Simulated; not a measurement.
# C2S4, a composed functional: a self-consistent calculation at fixed positions

Program: an electronic-structure code (development build), plane waves with its own PAW datasets. The cell matches entry 1527106 of the Crystallography Open Database, at 1.045 times its volume per atom.

## Input

Lengths are in Å, energies in eV and positions fractional. Keys for the starting density, mixing and convergence are left out.

```yaml
crystal:
  lattice:
    - [3.24353258, 2.83206614, 0.0]
    - [3.24353258, -2.83206614, 0.0]
    - [0.0, 0.0, -9.09487956]
  atoms:
    - { symbol: C, position: [0.0, 0.0, 0.5] }
    - { symbol: C, position: [0.5, 0.5, 0.0] }
    - { symbol: S, position: [0.2, 0.8, 0.8719] }
    - { symbol: S, position: [0.3, 0.7, 0.3719] }
    - { symbol: S, position: [0.8, 0.2, 0.1281] }
    - { symbol: S, position: [0.7, 0.3, 0.6281] }
kpoints:
  mp_grid: { grid: [4, 4, 2], shift: [0.5, 0.5, 0.0] }
magnetization:
  spin_polarized: false
scf:
  occupations: { method: fermi_dirac, width: 0.135 }
  lower_state_search: "off"
hamiltonian:
  pseudopotentials: { kind: paw }
  xc: { exchange: r2scan, correlation: pbesol }
basis:
  ecutwfc: 500
```

## Result

- Free energy: -4125.2399 eV per cell, -687.5400 eV per atom (its zero depends on the PAW datasets)
- Energy extrapolated to zero smearing: -4125.2287 eV per cell
- Valence electrons: 32
- k-points at the start of the run: 12
- Spin: not polarised

Electrons near each atom are the smooth valence density's integral over a sphere (radii in Å: C 1.06, S 1.32). The spheres may overlap, only waves up to 11 Å⁻¹ are summed, and the values aren't ionic charges.

| Atom | Electrons |
|---|---|
| C 1 | 3.07 |
| C 2 | 3.07 |
| S 3 | 4.90 |
| S 4 | 4.90 |
| S 5 | 4.90 |
| S 6 | 4.90 |

Long-wave Fourier components of the smooth valence density, as its integral over the cell times exp(-iG·r), in electrons:

| h k l | d, Å | Re | Im |
|---|---|---|---|
| 0 0 2 | 4.547 | 5.37 | 0.00 |
| 0 1 1 | 3.863 | -2.25 | 0.00 |
| 0 1 -1 | 3.863 | -2.25 | 0.00 |
| 1 0 1 | 3.863 | -2.25 | 0.00 |
| 1 0 -1 | 3.863 | -2.25 | 0.00 |
| 1 1 0 | 3.244 | 15.4 | 0.00 |
| 0 1 2 | 3.111 | -10.1 | 0.00 |
| 0 1 -2 | 3.111 | 10.1 | 0.00 |
| 1 0 2 | 3.111 | 10.1 | 0.00 |
| 1 0 -2 | 3.111 | -10.1 | 0.00 |
| 1 -1 0 | 2.832 | -3.95 | 0.00 |
| 1 -1 1 | 2.704 | 3.20 | 0.00 |
| 1 -1 -1 | 2.704 | -3.20 | 0.00 |
| 1 1 2 | 2.641 | 3.37 | 0.00 |

This state isn't known to be the ground state.
